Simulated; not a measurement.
# Ag4S6Si2, r2SCAN: a self-consistent calculation at fixed positions

Program: an electronic-structure code (development build), plane waves with its own PAW datasets. The cell is a known structure type with other elements put in, at an estimated volume. It was generated, and needn't be a real material.

## Input

Lengths are in Å, energies in eV and positions fractional. Keys for the starting density, mixing and convergence are left out.

```yaml
crystal:
  lattice:
    - [5.806344, 3.485973, 0.0]
    - [5.806344, -3.485973, 0.0]
    - [0.0, 0.0, -6.248061]
  atoms:
    - { symbol: Ag, position: [0.998, 0.306, 0.027] }
    - { symbol: Ag, position: [0.002, 0.694, 0.527] }
    - { symbol: Ag, position: [0.694, 0.002, 0.027] }
    - { symbol: Ag, position: [0.306, 0.998, 0.527] }
    - { symbol: S, position: [0.319, 0.681, 0.689] }
    - { symbol: S, position: [0.681, 0.319, 0.189] }
    - { symbol: S, position: [0.948, 0.336, 0.596] }
    - { symbol: S, position: [0.052, 0.664, 0.096] }
    - { symbol: S, position: [0.664, 0.052, 0.596] }
    - { symbol: S, position: [0.336, 0.948, 0.096] }
    - { symbol: Si, position: [0.405, 0.595, 0.048] }
    - { symbol: Si, position: [0.595, 0.405, 0.548] }
kpoints:
  mp_grid: { grid: [3, 3, 3], shift: [0.0, 0.0, 0.0] }
magnetization:
  spin_polarized: false
scf:
  occupations: { method: fermi_dirac }
  lower_state_search: "off"
hamiltonian:
  pseudopotentials: { kind: paw }
  xc: r2scan
basis:
  ecutwfc: 500
```

## Result

- Free energy: -37131.2888 eV per cell, -3094.2741 eV per atom (its zero depends on the PAW datasets)
- Energy extrapolated to zero smearing: -37131.2877 eV per cell
- Valence electrons: 120
- k-points at the start of the run: 8
- Spin: not polarised

Electrons near each atom are the smooth valence density's integral over a sphere (radii in Å: Ag 1.40, S 1.32, Si 1.40). The spheres may overlap, only waves up to 11 Å⁻¹ are summed, and the values aren't ionic charges.

| Atom | Electrons |
|---|---|
| Ag 1 | 18.10 |
| Ag 2 | 18.10 |
| Ag 3 | 18.10 |
| Ag 4 | 18.10 |
| S 5 | 5.65 |
| S 6 | 5.65 |
| S 7 | 5.40 |
| S 8 | 5.40 |
| S 9 | 5.40 |
| S 10 | 5.40 |
| Si 11 | 3.66 |
| Si 12 | 3.66 |

Long-wave Fourier components of the smooth valence density, as the integral over the cell of the density times exp(-iG·r), in electrons:

| h k l | d, Å | Re | Im |
|---|---|---|---|
| 0 1 0 | 5.977 | 17.9 | 0.00 |
| 1 0 0 | 5.977 | 17.9 | 0.00 |
| 1 1 0 | 5.806 | -11.7 | 0.00 |
| 0 1 1 | 4.319 | -5.49 | -21.4 |
| 0 1 -1 | 4.319 | 5.49 | -21.4 |
| 1 0 1 | 4.319 | 5.49 | 21.4 |
| 1 0 -1 | 4.319 | -5.49 | 21.4 |
| 1 -1 0 | 3.486 | -33.3 | 0.00 |
| 1 2 0 | 3.384 | -38.3 | 0.00 |
| 2 1 0 | 3.384 | -38.3 | 0.00 |
| 0 0 2 | 3.124 | 50.7 | -32.9 |
| 1 -1 1 | 3.044 | 0.81 | 41.6 |
| 1 -1 -1 | 3.044 | -0.81 | 41.6 |
| 0 2 0 | 2.989 | 5.22 | 0.00 |

This state isn't known to be the ground state.
